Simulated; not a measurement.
# MgRh6As4, a composed functional: a self-consistent calculation at fixed positions

Program: an electronic-structure code (development build), plane waves with its own PAW datasets. The cell is strained, with displaced atoms. It was generated, and needn't be a real material.

## Input

Lengths are in Å, energies in eV and positions fractional. Keys for the starting density, mixing and convergence are left out.

```yaml
crystal:
  lattice:
    - [3.826257, 6.50301, -0.063532]
    - [-3.48298, 6.304819, 0.174952]
    - [-0.118471, 0.031956, 3.559669]
  atoms:
    - { symbol: Mg, position: [0.998047, 0.007092, 0.993729] }
    - { symbol: Rh, position: [0.535833, 0.944418, 0.962727] }
    - { symbol: Rh, position: [0.941688, 0.554076, 0.957988] }
    - { symbol: Rh, position: [0.523887, 0.560364, 0.046899] }
    - { symbol: Rh, position: [0.180277, 0.637518, 0.473832] }
    - { symbol: Rh, position: [0.638011, 0.175661, 0.449123] }
    - { symbol: Rh, position: [0.189054, 0.209776, 0.467539] }
    - { symbol: As, position: [0.338476, 0.378848, 0.995723] }
    - { symbol: As, position: [0.80441, 0.380619, 0.504893] }
    - { symbol: As, position: [0.381062, 0.810285, 0.515953] }
    - { symbol: As, position: [0.826727, 0.791362, 0.505223] }
kpoints:
  mp_grid: { grid: [3, 3, 5], shift: [0.0, 0.0, 0.5] }
magnetization:
  spin_polarized: false
scf:
  occupations: { method: gaussian, width: 0.0109 }
  lower_state_search: "off"
hamiltonian:
  pseudopotentials: { kind: paw }
  xc: { exchange: r2scan, correlation: pbe }
basis:
  ecutwfc: 500
```

## Result

- Free energy: -59875.3045 eV per cell, -5443.2095 eV per atom (its zero depends on the PAW datasets)
- Energy extrapolated to zero smearing: -59875.3043 eV per cell
- Valence electrons: 172
- k-points at the start of the run: 23
- Spin: not polarised

Electrons near each atom are the smooth valence density's integral over a sphere (radii in Å: Mg 1.40, Rh 1.40, As 1.40). The spheres may overlap, only waves up to 11 Å⁻¹ are summed, and the values aren't ionic charges.

| Atom | Electrons |
|---|---|
| Mg 1 | 8.85 |
| Rh 2 | 16.39 |
| Rh 3 | 16.73 |
| Rh 4 | 16.71 |
| Rh 5 | 16.72 |
| Rh 6 | 16.50 |
| Rh 7 | 16.33 |
| As 8 | 14.63 |
| As 9 | 14.45 |
| As 10 | 14.67 |
| As 11 | 15.01 |

Long-wave Fourier components of the smooth valence density, as its integral over the cell times exp(-iG·r), in electrons:

| h k l | d, Å | Re | Im |
|---|---|---|---|
| 1 0 0 | 6.488 | -10.7 | -1.01 |
| 1 1 0 | 6.396 | -10.8 | 5.91 |
| 0 1 0 | 6.189 | -15.4 | 5.79 |
| 2 1 0 | 3.772 | -10.2 | 2.67 |
| 1 -1 0 | 3.645 | -10.1 | 3.95 |
| 1 2 0 | 3.596 | -7.59 | -3.14 |
| 0 0 1 | 3.553 | -14.8 | -3.41 |
| 2 0 0 | 3.244 | 1.44 | 6.67 |
| 2 2 0 | 3.198 | -0.57 | -8.60 |
| 1 0 -1 | 3.183 | -10.3 | -4.37 |
| 0 1 1 | 3.174 | -15.1 | 5.10 |
| 1 1 1 | 3.133 | -4.31 | -6.53 |
| 0 2 0 | 3.095 | -1.04 | -0.73 |
| 1 1 -1 | 3.080 | -10.3 | 9.78 |

This state isn't known to be the ground state.
